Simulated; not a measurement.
# Au7Sn2Rb4, PBE: a self-consistent calculation at fixed positions

Program: an electronic-structure code (development build), plane waves with its own PAW datasets. The cell is a known structure type with other elements put in, then strained and with its atoms displaced. It was generated, and needn't be a real material.

## Input

Lengths are in Å, energies in eV and positions fractional. Keys for the starting density, mixing and convergence are left out.

```yaml
crystal:
  lattice:
    - [6.928714, -0.002761, 0.085644]
    - [-3.466748, 5.754876, -0.022139]
    - [-3.343216, 1.953213, 9.322991]
  atoms:
    - { symbol: Au, position: [0.773111, 0.205879, 0.784845] }
    - { symbol: Au, position: [0.782568, 0.798847, 0.76174] }
    - { symbol: Au, position: [0.191208, 0.211095, 0.773713] }
    - { symbol: Au, position: [0.182529, 0.744245, 0.246619] }
    - { symbol: Au, position: [0.822099, 0.804473, 0.231202] }
    - { symbol: Au, position: [0.253994, 0.224884, 0.220269] }
    - { symbol: Au, position: [0.973964, 0.991948, 0.004407] }
    - { symbol: Sn, position: [0.463901, 0.542488, 0.361237] }
    - { symbol: Sn, position: [0.541591, 0.446421, 0.65403] }
    - { symbol: Rb, position: [0.214436, 0.819331, 0.58215] }
    - { symbol: Rb, position: [0.791118, 0.188535, 0.427068] }
    - { symbol: Rb, position: [0.331348, 0.71382, 0.951802] }
    - { symbol: Rb, position: [0.695758, 0.354734, 0.047817] }
kpoints:
  mp_grid: { grid: [3, 3, 2], shift: [0.0, 0.5, 0.5] }
magnetization:
  spin_polarized: false
scf:
  occupations: { method: fermi_dirac }
  lower_state_search: "off"
hamiltonian:
  pseudopotentials: { kind: paw }
  xc: pbe
basis:
  ecutwfc: 420
```

## Result

- Free energy: -117166.5557 eV per cell, -9012.8120 eV per atom (its zero depends on the PAW datasets)
- Energy extrapolated to zero smearing: -117166.5090 eV per cell
- Valence electrons: 197
- k-points at the start of the run: 9
- Spin: not polarised

Electrons near each atom are the smooth valence density's integral over a sphere (radii in Å: Au 1.40, Sn 1.40, Rb 1.40). The spheres may overlap, only waves up to 11 Å⁻¹ are summed, and the values aren't ionic charges.

| Atom | Electrons |
|---|---|
| Au 1 | 17.91 |
| Au 2 | 17.96 |
| Au 3 | 17.90 |
| Au 4 | 17.86 |
| Au 5 | 17.98 |
| Au 6 | 17.92 |
| Au 7 | 18.01 |
| Sn 8 | 12.47 |
| Sn 9 | 12.56 |
| Rb 10 | 7.46 |
| Rb 11 | 7.46 |
| Rb 12 | 7.47 |
| Rb 13 | 7.48 |

Long-wave Fourier components of the smooth valence density, as its integral over the cell times exp(-iG·r), in electrons:

| h k l | d, Å | Re | Im |
|---|---|---|---|
| 0 0 1 | 9.357 | 17.1 | 0.44 |
| 1 0 0 | 5.834 | 16.3 | 3.96 |
| 1 -1 -1 | 5.787 | 21.1 | 2.00 |
| 0 1 0 | 5.628 | 14.6 | 0.76 |
| 1 -1 0 | 5.504 | 51.3 | -0.98 |
| 1 0 -1 | 5.415 | 51.5 | 7.09 |
| 0 1 1 | 5.337 | 49.6 | 2.99 |
| 0 0 2 | 4.678 | -62.1 | 2.78 |
| 1 0 1 | 4.588 | -3.48 | 0.41 |
| 1 -1 -2 | 4.493 | -6.01 | 11.3 |
| 0 1 -1 | 4.434 | -4.57 | -8.31 |
| 1 -1 1 | 4.116 | -0.29 | 1.64 |
| 0 1 2 | 4.033 | 4.32 | 0.53 |
| 1 0 -2 | 4.027 | 1.03 | 3.11 |

This state isn't known to be the ground state.
